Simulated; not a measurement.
# Tm2S2F2, PBEsol with spin-orbit coupling: a self-consistent calculation at fixed positions

Program: an electronic-structure code (development build), plane waves with its own PAW datasets. The cell is a known structure type with other elements put in, at an estimated volume. It was generated, and needn't be a real material.

## Input

Lengths are in Å, energies in eV and positions fractional. Keys for the starting density, mixing and convergence are left out.

```yaml
crystal:
  lattice:
    - [4.286921, 0.0, 0.0]
    - [0.0, 4.286921, 0.0]
    - [0.0, 0.0, 6.132257]
  atoms:
    - { symbol: Tm, position: [0.0, 0.5, 0.778], spin: 2, spin_axis: [0.0, 0.0, 1.0] }
    - { symbol: Tm, position: [0.5, 0.0, 0.222], spin: -2, spin_axis: [0.0, 0.0, 1.0] }
    - { symbol: S, position: [0.0, 0.0, 0.5] }
    - { symbol: S, position: [0.5, 0.5, 0.5] }
    - { symbol: F, position: [0.0, 0.0, 0.0] }
    - { symbol: F, position: [0.5, 0.5, 0.0] }
kpoints:
  mp_grid: { grid: [4, 4, 3], shift: [0.5, 0.5, 0.5] }
magnetization:
  noncollinear: true
  spin_orbit: true
scf:
  occupations: { method: cold, width: 0.1046 }
hamiltonian:
  pseudopotentials: { kind: paw_fr }
  xc: pbesol
basis:
  ecutwfc: 420
```

## Result

- Free energy: -29001.1207 eV per cell, -4833.5201 eV per atom (its zero depends on the PAW datasets)
- Energy extrapolated to zero smearing: -29001.1118 eV per cell
- Valence electrons: 72
- k-points at the start of the run: 7
- Spin: spinor wavefunctions
- Total spin moment of the cell: about (0.0, 0.0, 0.0) μB

Electrons near each atom are the smooth valence density's integral over a sphere (radii in Å: Tm 1.40, S 1.32, F 0.96). The spheres may overlap, only waves up to 11 Å⁻¹ are summed, and the values aren't ionic charges. The spin moments are the program's own, under a smooth weight round each atom that overlaps its neighbours', so an atom can show some of a neighbour's spin and they needn't add up to the total.

| Atom | Electrons | Spin moment (x, y, z), μB |
|---|---|---|
| Tm 1 | 20.77 | 0.00, 0.00, 0.98 |
| Tm 2 | 20.77 | 0.00, 0.00, -0.98 |
| S 3 | 5.33 | 0.00, 0.00, 0.00 |
| S 4 | 5.33 | 0.00, 0.00, 0.00 |
| F 5 | 6.68 | 0.00, 0.00, 0.00 |
| F 6 | 6.68 | 0.00, 0.00, 0.00 |

Long-wave Fourier components of the smooth valence density, as the integral over the cell of the density times exp(-iG·r), in electrons:

| h k l | d, Å | Re | Im |
|---|---|---|---|
| 0 0 1 | 6.132 | 10.2 | 0.00 |
| 0 1 1 | 3.514 | 0.00 | -33.6 |
| 0 1 -1 | 3.514 | 0.00 | 33.6 |
| 1 0 1 | 3.514 | 0.00 | 33.6 |
| 1 0 -1 | 3.514 | 0.00 | -33.6 |
| 0 0 2 | 3.066 | -13.4 | 0.00 |
| 1 1 0 | 3.031 | -15.1 | 0.00 |
| 1 -1 0 | 3.031 | -15.1 | 0.00 |
| 1 1 1 | 2.717 | 0.84 | 0.00 |
| 1 1 -1 | 2.717 | 0.84 | 0.00 |
| 1 -1 1 | 2.717 | 0.84 | 0.00 |
| 1 -1 -1 | 2.717 | 0.84 | 0.00 |
| 0 1 2 | 2.494 | 0.00 | -9.68 |
| 0 1 -2 | 2.494 | 0.00 | 9.68 |

This state isn't known to be the ground state. An open f shell has many self-consistent states, and a run often ends in a higher one.
